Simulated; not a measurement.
# PSc, HSE06: a self-consistent calculation at fixed positions

Program: an electronic-structure code (development build), plane waves with its own PAW datasets. The cell matches entry 2310238 of the Crystallography Open Database, at 0.986 times its volume per atom.

## Input

Lengths are in Å, energies in eV and positions fractional. Keys for the starting density, mixing and convergence are left out.

```yaml
crystal:
  lattice:
    - [0.0, 2.643823, 2.643823]
    - [2.643823, 0.0, 2.643823]
    - [2.643823, 2.643823, 0.0]
  atoms:
    - { symbol: P, position: [0.5, 0.5, 0.5] }
    - { symbol: Sc, position: [0.0, 0.0, 0.0] }
kpoints:
  mp_grid: { grid: [4, 4, 4], shift: [0, 0, 0] }
magnetization:
  spin_polarized: false
scf:
  occupations: { method: fermi_dirac }
hamiltonian:
  pseudopotentials: { kind: paw }
  xc: hse06
basis:
  ecutwfc: 420
```

## Result

The hybrid ran on the mesh above. Its free energy and density were then corrected to a 6×6×6 mesh, by adding the change that a PBE run showed between the two meshes.

- Free energy: -2895.4443 eV per cell, -1447.7222 eV per atom (its zero depends on the PAW datasets)
- Valence electrons: 16
- k-points at the start of the run: 8
- Spin: not polarised

Electrons near each atom are the smooth valence density's integral over a sphere (radii in Å: P 1.39, Sc 1.40). The spheres may overlap, only waves up to 11 Å⁻¹ are summed, and the values aren't ionic charges.

| Atom | Electrons |
|---|---|
| P 1 | 4.73 |
| Sc 2 | 9.55 |

Long-wave Fourier components of the smooth valence density, as its integral over the cell times exp(-iG·r), in electrons:

| h k l | d, Å | Re | Im |
|---|---|---|---|
| 0 0 1 | 3.053 | 4.42 | 0.00 |
| 0 1 0 | 3.053 | 4.42 | 0.00 |
| 1 0 0 | 3.053 | 4.42 | 0.00 |
| 1 1 1 | 3.053 | 4.42 | 0.00 |
| 0 1 1 | 2.644 | 6.87 | 0.00 |
| 1 0 1 | 2.644 | 6.87 | 0.00 |
| 1 1 0 | 2.644 | 6.87 | 0.00 |
| 0 1 -1 | 1.869 | 3.78 | 0.00 |
| 1 0 -1 | 1.869 | 3.78 | 0.00 |
| 1 1 2 | 1.869 | 3.78 | 0.00 |
| 1 -1 0 | 1.869 | 3.78 | 0.00 |
| 1 2 1 | 1.869 | 3.78 | 0.00 |
| 2 1 1 | 1.869 | 3.78 | 0.00 |
| 0 1 2 | 1.594 | 2.94 | 0.00 |

This state isn't known to be the ground state.
